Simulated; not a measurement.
# SiI2, r2SCAN: a self-consistent calculation at fixed positions

Program: an electronic-structure code (development build), plane waves with its own PAW datasets. The cell is a known structure type with other elements put in, at an estimated volume. It was generated, and needn't be a real material.

## Input

Lengths are in Å, energies in eV and positions fractional. Keys for the starting density, mixing and convergence are left out.

```yaml
crystal:
  lattice:
    - [2.047142, 3.54575, 0.0]
    - [-2.047142, 3.54575, 0.0]
    - [0.0, 0.0, 6.731282]
  atoms:
    - { symbol: Si, position: [0.0, 0.0, 0.0] }
    - { symbol: I, position: [0.33333, 0.33334, 0.25] }
    - { symbol: I, position: [0.66667, 0.66666, 0.75] }
kpoints:
  mp_grid: { grid: [5, 5, 3], shift: [0.0, 0.0, 0.5] }
magnetization:
  spin_polarized: false
scf:
  occupations: { method: fermi_dirac }
  lower_state_search: "off"
hamiltonian:
  pseudopotentials: { kind: paw }
  xc: r2scan
basis:
  ecutwfc: 500
```

## Result

- Free energy: -15695.1546 eV per cell, -5231.7182 eV per atom (its zero depends on the PAW datasets)
- Energy extrapolated to zero smearing: -15695.1546 eV per cell
- Valence electrons: 38
- k-points at the start of the run: 12
- Spin: not polarised

Electrons near each atom are the smooth valence density's integral over a sphere (radii in Å: Si 1.40, I 1.40). The spheres may overlap, only waves up to 11 Å⁻¹ are summed, and the values aren't ionic charges.

| Atom | Electrons |
|---|---|
| Si 1 | 2.85 |
| I 2 | 15.09 |
| I 3 | 15.09 |

Long-wave Fourier components of the smooth valence density, as its integral over the cell times exp(-iG·r), in electrons:

| h k l | d, Å | Re | Im |
|---|---|---|---|
| 0 0 1 | 6.731 | 2.98 | 0.00 |
| 1 1 0 | 3.546 | -10.0 | 0.00 |
| 0 1 0 | 3.546 | -10.0 | 0.00 |
| 1 0 0 | 3.546 | -10.0 | 0.00 |
| 0 0 2 | 3.366 | -20.8 | 0.00 |
| 0 1 1 | 3.137 | -17.1 | 0.00 |
| 0 1 -1 | 3.137 | 19.2 | 0.00 |
| 1 0 1 | 3.137 | -17.1 | 0.00 |
| 1 0 -1 | 3.137 | 19.2 | 0.00 |
| 1 1 1 | 3.137 | 19.2 | 0.00 |
| 1 1 -1 | 3.137 | -17.1 | 0.00 |
| 0 1 2 | 2.441 | 8.63 | 0.00 |
| 0 1 -2 | 2.441 | 8.73 | 0.00 |
| 1 0 2 | 2.441 | 8.63 | 0.00 |

This state isn't known to be the ground state.
